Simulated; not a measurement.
# TmCd, RPBE: a self-consistent calculation at fixed positions

Program: an electronic-structure code (development build), plane waves with its own PAW datasets. The cell is a known structure type with other elements put in, then strained and with its atoms displaced. It was generated, and needn't be a real material.

## Input

Lengths are in Å, energies in eV and positions fractional. Keys for the starting density, mixing and convergence are left out.

```yaml
crystal:
  lattice:
    - [3.757153, -0.001398, -0.068455]
    - [-0.001398, 3.813548, 0.014825]
    - [-0.068455, 0.014825, 3.767108]
  atoms:
    - { symbol: Tm, position: [0.486926, 0.50805, 0.567324] }
    - { symbol: Cd, position: [0.985985, 0.995083, 0.019849] }
kpoints:
  mp_grid: { grid: [5, 5, 5], shift: [0.5, 0.0, 0.0] }
magnetization:
  spin_polarized: false
scf:
  occupations: { method: fermi_dirac }
  lower_state_search: "off"
hamiltonian:
  pseudopotentials: { kind: paw }
  xc: rpbe
basis:
  ecutwfc: 420
```

## Result

- Free energy: -21186.7392 eV per cell, -10593.3696 eV per atom (its zero depends on the PAW datasets)
- Energy extrapolated to zero smearing: -21186.5503 eV per cell
- Valence electrons: 43
- k-points at the start of the run: 63
- Spin: not polarised

Electrons near each atom are the smooth valence density's integral over a sphere (radii in Å: Tm 1.40, Cd 1.40). The spheres may overlap, only waves up to 11 Å⁻¹ are summed, and the values aren't ionic charges.

| Atom | Electrons |
|---|---|
| Tm 1 | 20.84 |
| Cd 2 | 18.80 |

Long-wave Fourier components of the smooth valence density, as its integral over the cell times exp(-iG·r), in electrons:

| h k l | d, Å | Re | Im |
|---|---|---|---|
| 0 1 0 | 3.813 | -2.27 | 1.38 |
| 0 0 1 | 3.765 | -0.84 | 5.35 |
| 1 0 0 | 3.755 | -2.27 | -0.09 |
| 1 0 -1 | 2.709 | 25.2 | 9.81 |
| 0 1 1 | 2.690 | 25.5 | -7.90 |
| 1 -1 0 | 2.676 | 26.9 | 2.66 |
| 1 1 0 | 2.675 | 27.0 | 1.93 |
| 0 1 -1 | 2.669 | 25.8 | 7.26 |
| 1 0 1 | 2.612 | 25.7 | -5.29 |
| 1 -1 -1 | 2.215 | -0.83 | -4.95 |
| 1 1 -1 | 2.202 | -1.60 | -3.17 |
| 1 1 1 | 2.160 | -1.65 | 4.77 |
| 1 -1 1 | 2.150 | -2.10 | 2.93 |
| 0 2 0 | 1.907 | 19.8 | -0.59 |

This state isn't known to be the ground state.
